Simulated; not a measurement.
# O4Rh2, PBE: a self-consistent calculation at fixed positions

Program: an electronic-structure code (development build), plane waves with its own PAW datasets. The cell matches entry 1538934 of the Crystallography Open Database, at 1.045 times its volume per atom.

## Input

Lengths are in Å, energies in eV and positions fractional. Keys for the starting density, mixing and convergence are left out.

```yaml
crystal:
  lattice:
    - [4.555427, 0.0, 0.0]
    - [0.0, 4.555427, 0.0]
    - [0.0, 0.0, 3.135725]
  atoms:
    - { symbol: O, position: [0.307, 0.307, 0.0] }
    - { symbol: O, position: [0.193, 0.807, 0.5] }
    - { symbol: O, position: [0.693, 0.693, 0.0] }
    - { symbol: O, position: [0.807, 0.193, 0.5] }
    - { symbol: Rh, position: [0.0, 0.0, 0.0] }
    - { symbol: Rh, position: [0.5, 0.5, 0.5] }
kpoints:
  mp_grid: { grid: [4, 4, 6], shift: [0.0, 0.0, 0.0] }
magnetization:
  spin_polarized: true
  magnetic_field: 4.07
scf:
  occupations: { method: cold, width: 0.1033 }
hamiltonian:
  pseudopotentials: { kind: paw }
  xc: pbe
basis:
  ecutwfc: 420
```

## Result

- Free energy: -15070.4157 eV per cell, -2511.7359 eV per atom (its zero depends on the PAW datasets)
- Energy extrapolated to zero smearing: -15070.4153 eV per cell
- Valence electrons: 58
- k-points at the start of the run: 24
- Spin: collinear, with every site's spin moment under 0.01 μB

Electrons near each atom are the smooth valence density's integral over a sphere (radii in Å: O 0.95, Rh 1.40). The spheres may overlap, only waves up to 11 Å⁻¹ are summed, and the values aren't ionic charges.

| Atom | Electrons |
|---|---|
| O 1 | 5.66 |
| O 2 | 5.66 |
| O 3 | 5.66 |
| O 4 | 5.66 |
| Rh 5 | 16.77 |
| Rh 6 | 16.77 |

Long-wave Fourier components of the smooth valence density, as its integral over the cell times exp(-iG·r), in electrons:

| h k l | d, Å | Re | Im |
|---|---|---|---|
| 1 1 0 | 3.221 | 24.3 | 0.00 |
| 1 -1 0 | 3.221 | 24.3 | 0.00 |
| 0 1 1 | 2.583 | 12.8 | 0.00 |
| 0 1 -1 | 2.583 | 12.8 | 0.00 |
| 1 0 1 | 2.583 | 12.8 | 0.00 |
| 1 0 -1 | 2.583 | 12.8 | 0.00 |
| 0 2 0 | 2.278 | 5.50 | 0.00 |
| 2 0 0 | 2.278 | 5.50 | 0.00 |
| 1 1 1 | 2.247 | -12.0 | 0.00 |
| 1 1 -1 | 2.247 | -12.0 | 0.00 |
| 1 -1 1 | 2.247 | 12.0 | 0.00 |
| 1 -1 -1 | 2.247 | 12.0 | 0.00 |
| 1 2 0 | 2.037 | 7.56 | 0.00 |
| 1 -2 0 | 2.037 | -7.56 | 0.00 |

This state isn't known to be the ground state.
